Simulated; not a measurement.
# Bi2O4BrEr, PBE: a self-consistent calculation at fixed positions

Program: an electronic-structure code (development build), plane waves with its own PAW datasets. The cell is strained, with displaced atoms. It was generated, and needn't be a real material.

## Input

Lengths are in Å, energies in eV and positions fractional. Keys for the starting density, mixing and convergence are left out.

```yaml
crystal:
  lattice:
    - [3.848332, 0.03406, -0.1145]
    - [0.03406, 3.74721, 0.057264]
    - [-0.271195, 0.135631, 8.945805]
  atoms:
    - { symbol: Bi, position: [0.506094, 0.474678, 0.724863] }
    - { symbol: Bi, position: [0.481277, 0.507348, 0.278892] }
    - { symbol: O, position: [0.49901, 0.99372, 0.856764] }
    - { symbol: O, position: [0.994818, 0.483338, 0.85725] }
    - { symbol: O, position: [0.505954, 0.985105, 0.150413] }
    - { symbol: O, position: [2.0e-06, 0.500591, 0.148094] }
    - { symbol: Br, position: [0.975305, 0.018564, 0.504156] }
    - { symbol: Er, position: [0.001326, 0.019679, 0.005371] }
kpoints:
  mp_grid: { grid: [5, 5, 2], shift: [0.5, 0.5, 0.5] }
magnetization:
  spin_polarized: false
scf:
  occupations: { method: fermi_dirac }
  lower_state_search: "off"
hamiltonian:
  pseudopotentials: { kind: paw }
  xc: pbe
basis:
  ecutwfc: 420
```

## Result

- Free energy: -41935.7699 eV per cell, -5241.9712 eV per atom (its zero depends on the PAW datasets)
- Energy extrapolated to zero smearing: -41935.4846 eV per cell
- Valence electrons: 83
- k-points at the start of the run: 25
- Spin: not polarised

Electrons near each atom are the smooth valence density's integral over a sphere (radii in Å: Bi 1.40, O 0.95, Br 1.40, Er 1.40). The spheres may overlap, only waves up to 11 Å⁻¹ are summed, and the values aren't ionic charges.

| Atom | Electrons |
|---|---|
| Bi 1 | 12.80 |
| Bi 2 | 12.83 |
| O 3 | 5.71 |
| O 4 | 5.72 |
| O 5 | 5.73 |
| O 6 | 5.73 |
| Br 7 | 6.11 |
| Er 8 | 20.22 |

Long-wave Fourier components of the smooth valence density, as its integral over the cell times exp(-iG·r), in electrons:

| h k l | d, Å | Re | Im |
|---|---|---|---|
| 0 0 1 | 8.931 | 23.9 | -0.75 |
| 0 0 2 | 4.465 | -3.42 | -0.73 |
| 1 0 0 | 3.843 | 1.39 | 0.06 |
| 0 1 0 | 3.745 | 1.38 | -3.39 |
| 1 0 -1 | 3.610 | 17.0 | 0.12 |
| 0 1 1 | 3.493 | 17.6 | -1.65 |
| 1 0 1 | 3.455 | 14.1 | -0.87 |
| 0 1 -1 | 3.416 | 12.8 | -0.91 |
| 1 0 -2 | 3.004 | 31.8 | 2.32 |
| 0 0 3 | 2.977 | 2.53 | -0.52 |
| 0 1 2 | 2.915 | 31.0 | -2.71 |
| 1 0 2 | 2.829 | 30.8 | -0.68 |
| 0 1 -2 | 2.826 | 29.8 | 0.06 |
| 1 1 0 | 2.708 | 12.8 | -1.34 |

This state isn't known to be the ground state.
